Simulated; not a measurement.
# F4Se4Ce4, r2SCAN: a self-consistent calculation at fixed positions

Program: an electronic-structure code (development build), plane waves with its own PAW datasets. The cell is a slab in vacuum. It was generated, and needn't be a real material.

## Input

Lengths are in Å, energies in eV and positions fractional. Keys for the starting density, mixing and convergence are left out.

```yaml
crystal:
  lattice:
    - [3.937373, 0.0, 0.0]
    - [-0.069597, 6.91218, 0.0]
    - [0.0, 0.0, 22.93701589]
  atoms:
    - { symbol: F, position: [0.231611, 0.005367, 0.45543056] }
    - { symbol: F, position: [0.224574, 0.012428, 0.62663076] }
    - { symbol: F, position: [0.759775, 0.011115, 0.37058003] }
    - { symbol: F, position: [0.715979, 0.00685, 0.54285451] }
    - { symbol: Se, position: [0.245712, 0.650084, 0.37302194] }
    - { symbol: Se, position: [0.244895, 0.653006, 0.54296038] }
    - { symbol: Se, position: [0.744329, 0.356185, 0.45820494] }
    - { symbol: Se, position: [0.713402, 0.368423, 0.62941997] }
    - { symbol: Ce, position: [0.253566, 0.23806, 0.37286414] }
    - { symbol: Ce, position: [0.246502, 0.238695, 0.53943273] }
    - { symbol: Ce, position: [0.73249, 0.76208, 0.4565217] }
    - { symbol: Ce, position: [0.722278, 0.779749, 0.62750744] }
kpoints:
  mp_grid: { grid: [5, 3, 1], shift: [0.5, 0.5, 0.0] }
magnetization:
  spin_polarized: false
scf:
  occupations: { method: fermi_dirac }
  lower_state_search: standard
hamiltonian:
  pseudopotentials: { kind: paw }
  xc: r2scan
efield:
  axis: 3
  dipole_correction: true
basis:
  ecutwfc: 500
```

## Result

- Free energy: -51530.9219 eV per cell, -4294.2435 eV per atom (its zero depends on the PAW datasets)
- Energy extrapolated to zero smearing: -51530.4564 eV per cell
- Valence electrons: 140
- k-points at the start of the run: 8
- Spin: not polarised

Electrons near each atom are the smooth valence density's integral over a sphere (radii in Å: F 0.96, Se 1.40, Ce 1.40). The spheres may overlap, only waves up to 11 Å⁻¹ are summed, and the values aren't ionic charges.

| Atom | Electrons |
|---|---|
| F 1 | 6.75 |
| F 2 | 6.72 |
| F 3 | 6.72 |
| F 4 | 6.76 |
| Se 5 | 15.16 |
| Se 6 | 15.31 |
| Se 7 | 15.35 |
| Se 8 | 15.09 |
| Ce 9 | 9.29 |
| Ce 10 | 9.28 |
| Ce 11 | 9.29 |
| Ce 12 | 9.28 |

Long-wave Fourier components of the smooth valence density, as its integral over the cell times exp(-iG·r), in electrons:

| h k l | d, Å | Re | Im |
|---|---|---|---|
| 0 0 1 | 22.937 | -115 | -0.14 |
| 0 0 2 | 11.469 | 55.5 | 0.43 |
| 0 0 3 | 7.646 | 3.07 | -0.77 |
| 0 1 0 | 6.912 | -5.93 | -0.07 |
| 0 1 1 | 6.618 | 6.99 | -0.40 |
| 0 1 -1 | 6.618 | 2.56 | 0.44 |
| 0 1 2 | 5.920 | -4.22 | 0.25 |
| 0 1 -2 | 5.920 | -0.09 | -0.27 |
| 0 0 4 | 5.734 | -30.9 | 0.88 |
| 0 1 3 | 5.127 | -1.59 | 0.78 |
| 0 1 -3 | 5.127 | 1.31 | -0.21 |
| 0 0 5 | 4.587 | 22.5 | -0.57 |
| 0 1 4 | 4.413 | 8.21 | -2.18 |
| 0 1 -4 | 4.413 | -6.35 | 0.39 |

This state isn't known to be the ground state.
